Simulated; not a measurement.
# OC3BH7, r2SCAN: a self-consistent calculation at fixed positions

Program: an electronic-structure code (development build), plane waves with its own PAW datasets. The system is an isolated atom, molecule or cluster in a periodic box.

## Input

Lengths are in Å, energies in eV and positions fractional. Keys for the starting density, mixing and convergence are left out.

```yaml
crystal:
  lattice:
    - [11.802201, 0.0, 0.0]
    - [0.0, 13.46709, 0.0]
    - [0.0, 0.0, 13.549804]
  atoms:
    - { symbol: O, position: [0.460345772, 0.336940545, 0.382369449] }
    - { symbol: C, position: [0.446631979, 0.425008533, 0.382234584] }
    - { symbol: B, position: [0.516863505, 0.495633496, 0.454711225] }
    - { symbol: C, position: [0.454976067, 0.56404076, 0.534314458] }
    - { symbol: C, position: [0.541635528, 0.607643822, 0.604283441] }
    - { symbol: H, position: [0.384471389, 0.456637701, 0.334883731] }
    - { symbol: H, position: [0.615528611, 0.495385152, 0.449427091] }
    - { symbol: H, position: [0.396393095, 0.517655623, 0.573869784] }
    - { symbol: H, position: [0.409978379, 0.62146962, 0.496850258] }
    - { symbol: H, position: [0.498825871, 0.639482605, 0.665116269] }
    - { symbol: H, position: [0.598522536, 0.550804108, 0.627672906] }
    - { symbol: H, position: [0.589365119, 0.663059455, 0.567051192] }
kpoints:
  mp_grid: { grid: [1, 1, 1], shift: [0.0, 0.0, 0.0] }
magnetization:
  spin_polarized: false
scf:
  occupations: { method: fermi_dirac, width: 0.0231 }
  lower_state_search: "off"
hamiltonian:
  pseudopotentials: { kind: paw }
  xc: r2scan
basis:
  ecutwfc: 500
```

## Result

- Free energy: -1590.4564 eV per cell, -132.5380 eV per atom (its zero depends on the PAW datasets)
- Energy extrapolated to zero smearing: -1590.4564 eV per cell
- Valence electrons: 28
- k-points at the start of the run: 1
- Spin: not polarised

Electrons near each atom are the smooth valence density's integral over a sphere (radii in Å: O 0.95, C 1.06, B 1.15, H 0.66). The spheres may overlap, only waves up to 11 Å⁻¹ are summed, and the values aren't ionic charges.

| Atom | Electrons |
|---|---|
| O 1 | 5.97 |
| C 2 | 5.15 |
| B 3 | 3.40 |
| C 4 | 4.67 |
| C 5 | 4.76 |
| H 6 | 0.93 |
| H 7 | 0.82 |
| H 8 | 0.89 |
| H 9 | 0.90 |
| H 10 | 0.93 |
| H 11 | 0.92 |
| H 12 | 0.92 |

Long-wave Fourier components of the smooth valence density, as its integral over the cell times exp(-iG·r), in electrons:

| h k l | d, Å | Re | Im |
|---|---|---|---|
| 0 0 1 | 13.550 | -22.3 | -3.04 |
| 0 1 0 | 13.467 | -21.6 | -0.72 |
| 1 0 0 | 11.802 | -25.2 | -2.49 |
| 0 1 1 | 9.552 | 9.49 | 1.65 |
| 0 1 -1 | 9.552 | 25.2 | -1.92 |
| 1 0 1 | 8.900 | 17.3 | 4.59 |
| 1 0 -1 | 8.900 | 22.8 | -0.96 |
| 1 1 0 | 8.876 | 17.0 | 2.67 |
| 1 -1 0 | 8.876 | 21.7 | 0.98 |
| 1 1 1 | 7.425 | -4.85 | -2.20 |
| 1 1 -1 | 7.425 | -23.2 | -0.58 |
| 1 -1 1 | 7.425 | -22.5 | -3.64 |
| 1 -1 -1 | 7.425 | -11.7 | 1.08 |
| 0 0 2 | 6.775 | 9.09 | 3.86 |

This state isn't known to be the ground state.
